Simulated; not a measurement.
# Ru3Zr, a composed functional: a self-consistent calculation at fixed positions

Program: an electronic-structure code (development build), plane waves with its own PAW datasets. The cell is a known structure type with other elements put in, then strained and with its atoms displaced. It was generated, and needn't be a real material.

## Input

Lengths are in Å, energies in eV and positions fractional. Keys for the starting density, mixing and convergence are left out.

```yaml
crystal:
  lattice:
    - [3.917007, -0.018326, 0.024168]
    - [-0.018326, 3.87386, -0.00504]
    - [0.024168, -0.00504, 3.904545]
  atoms:
    - { symbol: Ru, position: [0.983264, 0.565339, 0.496579] }
    - { symbol: Ru, position: [0.488004, 0.988459, 0.512514] }
    - { symbol: Ru, position: [0.534018, 0.528682, 0.007241] }
    - { symbol: Zr, position: [0.024988, 0.0179, 0.009351] }
kpoints:
  mp_grid: { grid: [3, 3, 3], shift: [0, 0, 0] }
magnetization:
  spin_polarized: false
scf:
  occupations: { method: fermi_dirac, width: 0.0112 }
hamiltonian:
  pseudopotentials: { kind: paw }
  xc: { exchange: pbe, correlation: pbe, exx: { coeff: 0.332 } }
basis:
  ecutwfc: 420
```

## Result

The hybrid ran on the mesh above. Its free energy and density were then corrected to a 5×5×5 mesh, by adding the change that a PBE run showed between the two meshes.

- Free energy: -21827.4245 eV per cell, -5456.8561 eV per atom (its zero depends on the PAW datasets)
- Valence electrons: 60
- k-points at the start of the run: 14
- Spin: not polarised

Electrons near each atom are the smooth valence density's integral over a sphere (radii in Å: Ru 1.40, Zr 1.40). The spheres may overlap, only waves up to 11 Å⁻¹ are summed, and the values aren't ionic charges.

| Atom | Electrons |
|---|---|
| Ru 1 | 15.50 |
| Ru 2 | 15.48 |
| Ru 3 | 15.44 |
| Zr 4 | 10.39 |

Long-wave Fourier components of the smooth valence density, as its integral over the cell times exp(-iG·r), in electrons:

| h k l | d, Å | Re | Im |
|---|---|---|---|
| 1 0 0 | 3.917 | -3.96 | 1.63 |
| 0 0 1 | 3.904 | -4.08 | -0.32 |
| 0 1 0 | 3.874 | -3.00 | 6.80 |
| 1 0 1 | 2.782 | -3.38 | -0.01 |
| 1 -1 0 | 2.767 | -2.45 | -5.02 |
| 0 1 -1 | 2.753 | -4.24 | -4.17 |
| 1 0 -1 | 2.748 | -3.57 | 1.60 |
| 0 1 1 | 2.746 | -4.11 | -2.23 |
| 1 1 0 | 2.741 | -3.96 | -3.46 |
| 1 -1 1 | 2.269 | 23.8 | 2.09 |
| 1 1 1 | 2.251 | 23.4 | -5.65 |
| 1 -1 -1 | 2.247 | 23.6 | 3.96 |
| 1 1 -1 | 2.236 | 23.3 | -3.81 |
| 2 0 0 | 1.958 | 18.7 | -1.18 |

This state isn't known to be the ground state.
